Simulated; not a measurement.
# FeSnAg2S4, PBE: a self-consistent calculation at fixed positions

Program: an electronic-structure code (development build), plane waves with its own PAW datasets. The cell is a crystal's, with a point defect. It was generated, and needn't be a real material.

## Input

Lengths are in Å, energies in eV and positions fractional. Keys for the starting density, mixing and convergence are left out.

```yaml
crystal:
  lattice:
    - [0.002677, 5.82337, -0.005193]
    - [5.802298, 0.002677, 0.027413]
    - [2.876316, 2.917982, -5.566611]
  atoms:
    - { symbol: Fe, position: [0.036765, 0.051315, 0.979106] }
    - { symbol: Sn, position: [0.496571, 0.488431, 0.966979] }
    - { symbol: Ag, position: [0.212214, 0.730321, 0.50575] }
    - { symbol: S, position: [0.798212, 0.262086, 0.507263] }
    - { symbol: S, position: [0.339763, 0.373629, 0.750728] }
    - { symbol: S, position: [0.625764, 0.087011, 0.284354] }
    - { symbol: Ag, position: [0.879062, 0.874412, 0.754757] }
    - { symbol: S, position: [0.147979, 0.673188, 0.23883] }
kpoints:
  mp_grid: { grid: [4, 4, 3], shift: [0.5, 0.5, 0.0] }
magnetization:
  spin_polarized: false
scf:
  occupations: { method: fermi_dirac }
  lower_state_search: "off"
hamiltonian:
  pseudopotentials: { kind: paw }
  xc: pbe
basis:
  ecutwfc: 420
```

## Result

- Free energy: -29289.9774 eV per cell, -3661.2472 eV per atom (its zero depends on the PAW datasets)
- Energy extrapolated to zero smearing: -29289.8419 eV per cell
- Valence electrons: 92
- k-points at the start of the run: 24
- Spin: not polarised

Electrons near each atom are the smooth valence density's integral over a sphere (radii in Å: Fe 1.40, Sn 1.40, Ag 1.40, S 1.32). The spheres may overlap, only waves up to 11 Å⁻¹ are summed, and the values aren't ionic charges.

| Atom | Electrons |
|---|---|
| Fe 1 | 15.57 |
| Sn 2 | 12.24 |
| Ag 3 | 18.38 |
| S 4 | 5.09 |
| S 5 | 5.54 |
| S 6 | 5.11 |
| Ag 7 | 18.27 |
| S 8 | 5.36 |

Long-wave Fourier components of the smooth valence density, as its integral over the cell times exp(-iG·r), in electrons:

| h k l | d, Å | Re | Im |
|---|---|---|---|
| 0 0 1 | 5.577 | 3.99 | 17.1 |
| 0 1 0 | 5.167 | 9.93 | 16.4 |
| 1 0 1 | 5.166 | -8.36 | 17.0 |
| 1 0 0 | 5.159 | 16.6 | -7.91 |
| 0 1 1 | 5.128 | -2.32 | -9.75 |
| 1 1 1 | 4.112 | -7.56 | -7.15 |
| 1 -1 0 | 4.108 | 15.8 | 0.48 |
| 1 -1 1 | 3.320 | 37.5 | 26.4 |
| 1 1 0 | 3.318 | 34.5 | 20.1 |
| 1 1 2 | 3.301 | 32.7 | -18.9 |
| 1 -1 -1 | 3.295 | 37.3 | -23.6 |
| 0 1 -1 | 3.144 | 10.2 | -19.5 |
| 1 0 2 | 3.136 | -2.14 | -20.2 |
| 1 0 -1 | 3.131 | 6.16 | -1.27 |

This state isn't known to be the ground state.
